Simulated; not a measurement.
# ZnS2, a composed functional: a self-consistent calculation at fixed positions

Program: an electronic-structure code (development build), plane waves with its own PAW datasets. The cell is a crystal's, with a point defect. It was generated, and needn't be a real material.

## Input

Lengths are in Å, energies in eV and positions fractional. Keys for the starting density, mixing and convergence are left out.

```yaml
crystal:
  lattice:
    - [1.836332, 3.179418, -0.07012]
    - [-1.931243, 3.234215, 0.00711]
    - [-0.126333, -0.059508, 6.273188]
  atoms:
    - { symbol: Zn, position: [0.361108, 0.287721, 0.996367] }
    - { symbol: S, position: [0.346683, 0.333642, 0.381643] }
    - { symbol: S, position: [0.681045, 0.641647, 0.89576] }
kpoints:
  mp_grid: { grid: [6, 6, 3], shift: [0.0, 0.5, 0.5] }
magnetization:
  spin_polarized: false
scf:
  occupations: { method: fermi_dirac }
  lower_state_search: "off"
hamiltonian:
  pseudopotentials: { kind: paw }
  xc: { exchange: { rpbe: 0.17, b88: 0.83 }, correlation: vwn5 }
basis:
  ecutwfc: 420
```

## Result

- Free energy: -5205.5550 eV per cell, -1735.1850 eV per atom (its zero depends on the PAW datasets)
- Energy extrapolated to zero smearing: -5205.4797 eV per cell
- Valence electrons: 24
- k-points at the start of the run: 54
- Spin: not polarised

Electrons near each atom are the smooth valence density's integral over a sphere (radii in Å: Zn 1.40, S 1.32). The spheres may overlap, only waves up to 11 Å⁻¹ are summed, and the values aren't ionic charges.

| Atom | Electrons |
|---|---|
| Zn 1 | 11.62 |
| S 2 | 4.88 |
| S 3 | 5.41 |

Long-wave Fourier components of the smooth valence density, as the integral over the cell of the density times exp(-iG·r), in electrons:

| h k l | d, Å | Re | Im |
|---|---|---|---|
| 0 0 1 | 6.268 | 11.1 | -0.06 |
| 0 1 0 | 3.289 | -5.49 | -8.71 |
| 1 1 0 | 3.205 | -7.68 | 6.91 |
| 1 0 0 | 3.204 | -8.46 | -6.31 |
| 0 0 2 | 3.134 | 9.56 | 5.80 |
| 0 1 1 | 2.944 | -4.83 | -5.15 |
| 1 0 -1 | 2.907 | -2.59 | -3.27 |
| 0 1 -1 | 2.882 | 0.05 | -4.80 |
| 1 1 -1 | 2.877 | -7.68 | 3.38 |
| 1 1 1 | 2.831 | -2.43 | 3.27 |
| 1 0 1 | 2.802 | -7.48 | -3.00 |
| 0 1 2 | 2.299 | -1.57 | -8.29 |
| 1 0 -2 | 2.293 | -4.88 | -3.64 |
| 1 1 -2 | 2.264 | -4.16 | 6.72 |

This state isn't known to be the ground state.
